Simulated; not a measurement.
# O6HfCs2, a composed functional: a self-consistent calculation at fixed positions

Program: an electronic-structure code (development build), plane waves with its own PAW datasets. The cell is a known structure type with other elements put in, at an estimated volume, with no exact symmetry. It was generated, and needn't be a real material.

## Input

Lengths are in Å, energies in eV and positions fractional. Keys for the starting density, mixing and convergence are left out.

```yaml
crystal:
  lattice:
    - [0.02895868, 4.38632137, 4.41032148]
    - [4.42136433, 0.00978434, 4.42949582]
    - [4.40487501, 4.38900638, 0.02627367]
  atoms:
    - { symbol: O, position: [0.785052, 0.23034, 0.224185] }
    - { symbol: O, position: [0.226849, 0.750987, 0.247332] }
    - { symbol: O, position: [0.241784, 0.761331, 0.752593] }
    - { symbol: O, position: [0.764161, 0.268952, 0.731914] }
    - { symbol: O, position: [0.250298, 0.248492, 0.747308] }
    - { symbol: O, position: [0.759027, 0.757453, 0.239973] }
    - { symbol: Hf, position: [0.979386, 0.010242, 0.009747] }
    - { symbol: Cs, position: [0.269156, 0.245898, 0.250402] }
    - { symbol: Cs, position: [0.747014, 0.753842, 0.745576] }
kpoints:
  mp_grid: { grid: [4, 4, 4], shift: [0.5, 0.5, 0.5] }
magnetization:
  spin_polarized: false
scf:
  occupations: { method: methfessel_paxton, width: 0.0381 }
  lower_state_search: "off"
hamiltonian:
  pseudopotentials: { kind: paw }
  xc: { exchange: { rpbe: 0.74, pbe: 0.26 }, correlation: lda }
basis:
  ecutwfc: 420
```

## Result

- Free energy: -30748.2756 eV per cell, -3416.4751 eV per atom (its zero depends on the PAW datasets)
- Energy extrapolated to zero smearing: -30748.2760 eV per cell
- Valence electrons: 80
- k-points at the start of the run: 32
- Spin: not polarised

Electrons near each atom are the smooth valence density's integral over a sphere (radii in Å: O 0.95, Hf 1.40, Cs 1.40). The spheres may overlap, only waves up to 11 Å⁻¹ are summed, and the values aren't ionic charges.

| Atom | Electrons |
|---|---|
| O 1 | 5.54 |
| O 2 | 5.40 |
| O 3 | 5.35 |
| O 4 | 5.38 |
| O 5 | 5.35 |
| O 6 | 5.43 |
| Hf 7 | 24.37 |
| Cs 8 | 6.74 |
| Cs 9 | 6.74 |

Long-wave Fourier components of the smooth valence density, as its integral over the cell times exp(-iG·r), in electrons:

| h k l | d, Å | Re | Im |
|---|---|---|---|
| 1 1 1 | 5.101 | 24.8 | 0.08 |
| 0 1 0 | 5.086 | 22.8 | -1.37 |
| 0 0 1 | 5.061 | 22.2 | -1.37 |
| 1 0 0 | 5.057 | 23.8 | 2.84 |
| 1 1 0 | 4.407 | 20.9 | 1.41 |
| 0 1 1 | 4.399 | 21.1 | -3.54 |
| 1 0 1 | 4.383 | 21.1 | 0.82 |
| 1 2 1 | 3.129 | 15.3 | -1.74 |
| 2 1 1 | 3.110 | 15.3 | 0.98 |
| 1 1 2 | 3.109 | 15.3 | -2.55 |
| 0 1 -1 | 3.105 | 15.4 | 1.12 |
| 1 -1 0 | 3.100 | 15.1 | 3.16 |
| 1 0 -1 | 3.097 | 15.0 | 4.65 |
| 2 2 1 | 2.665 | 17.3 | 1.09 |

This state isn't known to be the ground state.
